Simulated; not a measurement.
# Mg2Ti2As6, HSE06: a self-consistent calculation at fixed positions

Program: an electronic-structure code (development build), plane waves with its own PAW datasets. The cell is a known structure type with other elements put in, at an estimated volume. It was generated, and needn't be a real material.

## Input

Lengths are in Å, energies in eV and positions fractional. Keys for the starting density, mixing and convergence are left out.

```yaml
crystal:
  lattice:
    - [3.091156, 5.354036, 0.0]
    - [-3.091156, 5.354036, 0.0]
    - [-3.091156, 1.784674, 5.666919]
  atoms:
    - { symbol: Mg, position: [0.35563, 0.28874, 0.06689] }
    - { symbol: Mg, position: [0.64437, 0.71126, 0.93311] }
    - { symbol: Ti, position: [0.14496, 0.71008, 0.43488] }
    - { symbol: Ti, position: [0.85504, 0.28992, 0.56512] }
    - { symbol: As, position: [0.56231, 0.21308, 0.73923] }
    - { symbol: As, position: [0.22461, 0.82308, 0.73923] }
    - { symbol: As, position: [0.95231, 0.48538, 0.73923] }
    - { symbol: As, position: [0.43769, 0.78692, 0.26077] }
    - { symbol: As, position: [0.77539, 0.17692, 0.26077] }
    - { symbol: As, position: [0.04769, 0.51462, 0.26077] }
kpoints:
  mp_grid: { grid: [2, 3, 2], shift: [0, 0, 0] }
magnetization:
  spin_polarized: false
scf:
  occupations: { method: fermi_dirac, width: 0.0766 }
hamiltonian:
  pseudopotentials: { kind: paw }
  xc: hse06
basis:
  ecutwfc: 420
```

## Result

The hybrid ran on the mesh above. Its free energy and density were then corrected to a 4×4×3 mesh, by adding the change that a PBE run showed between the two meshes.

- Free energy: -37988.6185 eV per cell, -3798.8619 eV per atom (its zero depends on the PAW datasets)
- Valence electrons: 134
- k-points at the start of the run: 8
- Spin: not polarised

Electrons near each atom are the smooth valence density's integral over a sphere (radii in Å: Mg 1.40, Ti 1.40, As 1.40). The spheres may overlap, only waves up to 11 Å⁻¹ are summed, and the values aren't ionic charges.

| Atom | Electrons |
|---|---|
| Mg 1 | 9.31 |
| Mg 2 | 9.31 |
| Ti 3 | 11.53 |
| Ti 4 | 11.53 |
| As 5 | 14.24 |
| As 6 | 14.24 |
| As 7 | 14.25 |
| As 8 | 14.24 |
| As 9 | 14.24 |
| As 10 | 14.25 |

Long-wave Fourier components of the smooth valence density, as its integral over the cell times exp(-iG·r), in electrons:

| h k l | d, Å | Re | Im |
|---|---|---|---|
| 0 0 1 | 5.667 | -7.97 | 0.00 |
| 0 1 1 | 5.107 | 6.39 | 0.00 |
| 1 1 0 | 5.107 | 6.38 | 0.00 |
| 1 0 0 | 5.107 | 6.39 | 0.00 |
| 0 1 0 | 4.530 | -16.5 | 0.00 |
| 1 1 1 | 4.530 | -16.5 | 0.00 |
| 1 0 -1 | 4.530 | -16.5 | 0.00 |
| 0 1 2 | 3.329 | -20.6 | 0.00 |
| 1 1 -1 | 3.329 | -20.6 | 0.00 |
| 1 0 1 | 3.329 | -20.6 | 0.00 |
| 1 2 1 | 3.091 | -0.19 | 0.00 |
| 1 -1 -1 | 3.091 | -0.20 | 0.00 |
| 2 1 0 | 3.091 | -0.20 | 0.00 |
| 0 1 -1 | 2.870 | -2.73 | 0.00 |

This state isn't known to be the ground state.
